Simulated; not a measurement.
# Ge2Mn6, r2SCAN: a self-consistent calculation at fixed positions

Program: an electronic-structure code (development build), plane waves with its own PAW datasets. The cell is a known structure type with other elements put in, at an estimated volume. It was generated, and needn't be a real material.

## Input

Lengths are in Å, energies in eV and positions fractional. Keys for the starting density, mixing and convergence are left out.

```yaml
crystal:
  lattice:
    - [4.76390238, 0.0, 0.0]
    - [0.0, 4.76390238, 0.0]
    - [0.0, 0.0, 4.76390238]
  atoms:
    - { symbol: Ge, position: [0.0, 0.0, 0.0] }
    - { symbol: Ge, position: [0.5, 0.5, 0.5] }
    - { symbol: Mn, position: [0.25, 0.0, 0.5] }
    - { symbol: Mn, position: [0.5, 0.75, 0.0] }
    - { symbol: Mn, position: [0.75, 0.0, 0.5] }
    - { symbol: Mn, position: [0.5, 0.25, 0.0] }
    - { symbol: Mn, position: [0.0, 0.5, 0.75] }
    - { symbol: Mn, position: [0.0, 0.5, 0.25] }
kpoints:
  mp_grid: { grid: [4, 4, 4], shift: [0.0, 0.0, 0.0] }
magnetization:
  spin_polarized: false
scf:
  occupations: { method: fermi_dirac }
  lower_state_search: "off"
hamiltonian:
  pseudopotentials: { kind: paw }
  xc: r2scan
basis:
  ecutwfc: 500
```

## Result

- Free energy: -32024.8801 eV per cell, -4003.1100 eV per atom (its zero depends on the PAW datasets)
- Energy extrapolated to zero smearing: -32024.6092 eV per cell
- Valence electrons: 118
- k-points at the start of the run: 10
- Spin: not polarised

Electrons near each atom are the smooth valence density's integral over a sphere (radii in Å: Ge 1.40, Mn 1.40). The spheres may overlap, only waves up to 11 Å⁻¹ are summed, and the values aren't ionic charges.

| Atom | Electrons |
|---|---|
| Ge 1 | 13.20 |
| Ge 2 | 13.20 |
| Mn 3 | 14.66 |
| Mn 4 | 14.66 |
| Mn 5 | 14.66 |
| Mn 6 | 14.66 |
| Mn 7 | 14.66 |
| Mn 8 | 14.66 |

Long-wave Fourier components of the smooth valence density, as the integral over the cell of the density times exp(-iG·r), in electrons:

| h k l | d, Å | Re | Im |
|---|---|---|---|
| 0 1 1 | 3.369 | -1.70 | 0.00 |
| 0 1 -1 | 3.369 | -1.70 | 0.00 |
| 1 0 1 | 3.369 | -1.70 | 0.00 |
| 1 0 -1 | 3.369 | -1.70 | 0.00 |
| 1 1 0 | 3.369 | -1.70 | 0.00 |
| 1 -1 0 | 3.369 | -1.70 | 0.00 |
| 0 0 2 | 2.382 | 34.3 | 0.00 |
| 0 2 0 | 2.382 | 34.3 | 0.00 |
| 2 0 0 | 2.382 | 34.3 | 0.00 |
| 0 1 2 | 2.131 | 31.7 | 0.00 |
| 0 1 -2 | 2.131 | 31.7 | 0.00 |
| 0 2 1 | 2.131 | -31.7 | 0.00 |
| 0 2 -1 | 2.131 | -31.7 | 0.00 |
| 1 0 2 | 2.131 | -31.7 | 0.00 |

This state isn't known to be the ground state. Spin polarisation was switched off, and a magnetic state may lie much lower.
